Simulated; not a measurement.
# Zn2C2O6, r2SCAN: a self-consistent calculation at fixed positions

Program: an electronic-structure code (development build), plane waves with its own PAW datasets. The cell is a slab in vacuum. It was generated, and needn't be a real material.

## Input

Lengths are in Å, energies in eV and positions fractional. Keys for the starting density, mixing and convergence are left out.

```yaml
crystal:
  lattice:
    - [5.762766, 0.0, 0.0]
    - [1.776346, -4.027925, 0.0]
    - [0.0, 0.0, 20.37896132]
  atoms:
    - { symbol: Zn, position: [0.898125, 0.751299, 0.52798201] }
    - { symbol: Zn, position: [0.49743, 0.43576, 0.41709682] }
    - { symbol: C, position: [0.646364, 0.38286, 0.58290318] }
    - { symbol: C, position: [0.200618, 0.093374, 0.47721429] }
    - { symbol: O, position: [0.747357, 0.679501, 0.42592653] }
    - { symbol: O, position: [0.628635, 0.651918, 0.57369068] }
    - { symbol: O, position: [0.65645, 0.226564, 0.51889711] }
    - { symbol: O, position: [0.24662, 0.167963, 0.4279867] }
    - { symbol: O, position: [0.174593, 0.812726, 0.47766329] }
    - { symbol: O, position: [0.152571, 0.263372, 0.53348247] }
kpoints:
  mp_grid: { grid: [4, 5, 1], shift: [0.0, 0.0, 0.0] }
magnetization:
  spin_polarized: false
scf:
  occupations: { method: cold, width: 0.1176 }
  lower_state_search: "off"
hamiltonian:
  pseudopotentials: { kind: paw }
  xc: r2scan
efield:
  axis: 3
  dipole_correction: true
basis:
  ecutwfc: 500
```

## Result

- Free energy: -10555.2996 eV per cell, -1055.5300 eV per atom (its zero depends on the PAW datasets)
- Energy extrapolated to zero smearing: -10555.2972 eV per cell
- Valence electrons: 68
- k-points at the start of the run: 11
- Spin: not polarised

Electrons near each atom are the smooth valence density's integral over a sphere (radii in Å: Zn 1.40, C 1.06, O 0.95). The spheres may overlap, only waves up to 11 Å⁻¹ are summed, and the values aren't ionic charges.

| Atom | Electrons |
|---|---|
| Zn 1 | 11.46 |
| Zn 2 | 10.78 |
| C 3 | 4.99 |
| C 4 | 6.51 |
| O 5 | 5.37 |
| O 6 | 6.06 |
| O 7 | 5.70 |
| O 8 | 6.21 |
| O 9 | 5.95 |
| O 10 | 5.88 |

Long-wave Fourier components of the smooth valence density, as its integral over the cell times exp(-iG·r), in electrons:

| h k l | d, Å | Re | Im |
|---|---|---|---|
| 0 0 1 | 20.379 | -63.0 | -3.94 |
| 0 0 2 | 10.190 | 49.4 | 6.31 |
| 0 0 3 | 6.793 | -31.1 | -6.07 |
| 1 0 0 | 5.273 | -3.99 | 4.65 |
| 1 0 1 | 5.105 | -2.46 | -0.33 |
| 1 0 -1 | 5.105 | 6.86 | -7.47 |
| 0 0 4 | 5.095 | 12.6 | 3.04 |
| 1 0 2 | 4.683 | 10.9 | -4.39 |
| 1 0 -2 | 4.683 | -5.89 | 8.23 |
| 1 0 3 | 4.165 | -19.2 | 8.22 |
| 1 0 -3 | 4.165 | 2.13 | -7.09 |
| 1 1 0 | 4.096 | -0.76 | -0.26 |
| 0 0 5 | 4.076 | 2.02 | 2.11 |
| 0 1 0 | 4.028 | -8.65 | 1.37 |

This state isn't known to be the ground state.
